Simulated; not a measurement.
# FeF3, r2SCAN +U: a self-consistent calculation at fixed positions

Program: an electronic-structure code (development build), plane waves with its own PAW datasets. The cell is a known structure type with other elements put in, at an estimated volume. It was generated, and needn't be a real material.

## Input

Lengths are in Å, energies in eV and positions fractional. Keys for the starting density, mixing and convergence are left out.

```yaml
crystal:
  lattice:
    - [3.80288318, 0.0, 0.0]
    - [0.0, 3.80288318, 0.0]
    - [0.0, 0.0, 3.80288318]
  atoms:
    - { symbol: Fe, position: [0.0, 0.0, 0.0], spin: 5.0 }
    - { symbol: F, position: [0.5, 0.0, 0.0] }
    - { symbol: F, position: [0.0, 0.5, 0.0] }
    - { symbol: F, position: [0.0, 0.0, 0.5] }
kpoints:
  mp_grid: { grid: [5, 5, 5], shift: [0.5, 0.5, 0.5] }
magnetization:
  spin_polarized: true
scf:
  occupations: { method: fermi_dirac, width: 0.0392 }
hamiltonian:
  pseudopotentials: { kind: paw }
  xc: r2scan
  hubbard:
    projectors: all-electron-ortho-atomic
    sites: [{ species: Fe, l: d, u_eff: 6.66 }]
basis:
  ecutwfc: 500
```

## Result

- Free energy: -6914.8516 eV per cell, -1728.7129 eV per atom (its zero depends on the PAW datasets)
- Energy extrapolated to zero smearing: -6914.8516 eV per cell
- Valence electrons: 37
- k-points at the start of the run: 10
- Spin: collinear
- Total spin moment of the cell: about 5.0 μB

Electrons near each atom are the smooth valence density's integral over a sphere (radii in Å: Fe 1.40, F 0.96). The spheres may overlap, only waves up to 11 Å⁻¹ are summed, and the values aren't ionic charges. The spin moments are the program's own, from other spheres that don't overlap.

| Atom | Electrons | Spin moment, μB |
|---|---|---|
| Fe 1 | 16.08 | 4.21 |
| F 2 | 6.82 | 0.12 |
| F 3 | 6.82 | 0.12 |
| F 4 | 6.82 | 0.12 |

Eigenvalues of the Hubbard occupation matrices (spin up; spin down):

- Fe 1 3d: 0.99 0.99 0.99 0.99 0.99; 0.06 0.06 0.06 0.15 0.15

Long-wave Fourier components of the smooth valence density, as its integral over the cell times exp(-iG·r), in electrons:

| h k l | d, Å | Re | Im |
|---|---|---|---|
| 0 0 1 | 3.803 | 18.2 | 0.00 |
| 0 1 0 | 3.803 | 18.2 | 0.00 |
| 1 0 0 | 3.803 | 18.2 | 0.00 |
| 0 1 1 | 2.689 | 5.11 | 0.00 |
| 0 1 -1 | 2.689 | 5.11 | 0.00 |
| 1 0 1 | 2.689 | 5.11 | 0.00 |
| 1 0 -1 | 2.689 | 5.11 | 0.00 |
| 1 1 0 | 2.689 | 5.11 | 0.00 |
| 1 -1 0 | 2.689 | 5.11 | 0.00 |
| 1 1 1 | 2.196 | -4.26 | 0.00 |
| 1 1 -1 | 2.196 | -4.26 | 0.00 |
| 1 -1 1 | 2.196 | -4.26 | 0.00 |
| 1 -1 -1 | 2.196 | -4.26 | 0.00 |
| 0 0 2 | 1.901 | 19.4 | 0.00 |

This state isn't known to be the ground state.
